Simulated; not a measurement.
# Mo4Li4S8, PBE: a self-consistent calculation at fixed positions

Program: an electronic-structure code (development build), plane waves with its own PAW datasets. The cell is strained, with displaced atoms. It was generated, and needn't be a real material. It carries a charge of +1 e.

## Input

Lengths are in Å, energies in eV and positions fractional. Keys for the starting density, mixing and convergence are left out.

```yaml
crystal:
  lattice:
    - [3.700243, 5.542819, -0.190242]
    - [-3.184864, 5.570355, -0.036567]
    - [-0.038448, 0.114962, 6.291787]
  atoms:
    - { symbol: Mo, position: [0.515333, 0.219806, 0.528346] }
    - { symbol: Mo, position: [0.496032, 0.769753, 0.46661] }
    - { symbol: Li, position: [0.02, 0.718663, 0.00974] }
    - { symbol: Li, position: [0.977814, 0.283515, 0.991706] }
    - { symbol: Mo, position: [0.906153, 0.825543, 0.510855] }
    - { symbol: Mo, position: [0.080337, 0.205505, 0.513103] }
    - { symbol: S, position: [0.075231, 0.435582, 0.774831] }
    - { symbol: S, position: [0.889953, 0.577852, 0.248302] }
    - { symbol: S, position: [0.695978, 0.858262, 0.79962] }
    - { symbol: S, position: [0.330461, 0.103399, 0.199352] }
    - { symbol: S, position: [0.134712, 0.857088, 0.7643] }
    - { symbol: S, position: [0.845048, 0.138882, 0.197616] }
    - { symbol: S, position: [0.692566, 0.379593, 0.757712] }
    - { symbol: S, position: [0.314433, 0.612815, 0.263823] }
    - { symbol: Li, position: [0.53358, 0.220855, 0.994724] }
    - { symbol: Li, position: [0.465859, 0.777608, 0.988183] }
kpoints:
  mp_grid: { grid: [3, 3, 3], shift: [0.0, 0.0, 0.5] }
magnetization:
  spin_polarized: false
scf:
  occupations: { method: fermi_dirac }
hamiltonian:
  pseudopotentials: { kind: paw }
  xc: pbe
total_charge: 1
basis:
  ecutwfc: 420
```

## Result

- Free energy: -27877.0811 eV per cell, -1742.3176 eV per atom (its zero depends on the PAW datasets)
- Energy extrapolated to zero smearing: -27877.0116 eV per cell
- Valence electrons: 115
- k-points at the start of the run: 14
- Spin: not polarised

Electrons near each atom are the smooth valence density's integral over a sphere (radii in Å: Mo 1.40, Li 1.40, S 1.32). The spheres may overlap, only waves up to 11 Å⁻¹ are summed, and the values aren't ionic charges.

| Atom | Electrons |
|---|---|
| Mo 1 | 12.41 |
| Mo 2 | 12.48 |
| Li 3 | 3.82 |
| Li 4 | 4.13 |
| Mo 5 | 12.85 |
| Mo 6 | 12.58 |
| S 7 | 5.57 |
| S 8 | 5.45 |
| S 9 | 5.54 |
| S 10 | 5.42 |
| S 11 | 5.50 |
| S 12 | 5.32 |
| S 13 | 5.41 |
| S 14 | 5.42 |
| Li 15 | 3.24 |
| Li 16 | 3.13 |

Long-wave Fourier components of the smooth valence density, as the integral over the cell of the density times exp(-iG·r), in electrons:

| h k l | d, Å | Re | Im |
|---|---|---|---|
| 0 0 1 | 6.290 | -31.3 | 1.84 |
| 1 0 0 | 5.964 | 3.12 | 3.41 |
| 0 1 0 | 5.740 | 9.26 | 0.37 |
| 1 1 0 | 5.559 | -6.47 | 0.02 |
| 1 0 -1 | 4.384 | 7.52 | -3.42 |
| 0 1 1 | 4.290 | -6.66 | -0.33 |
| 1 0 1 | 4.274 | -0.68 | 2.76 |
| 0 1 -1 | 4.192 | -10.1 | -0.58 |
| 1 1 -1 | 4.168 | 7.32 | -0.29 |
| 1 1 1 | 4.163 | 0.21 | -0.53 |
| 1 -1 0 | 3.439 | 2.29 | 1.32 |
| 2 1 0 | 3.322 | -11.5 | -0.20 |
| 1 2 0 | 3.206 | -1.60 | 2.51 |
| 0 0 2 | 3.145 | 17.5 | -1.34 |

This state isn't known to be the ground state.
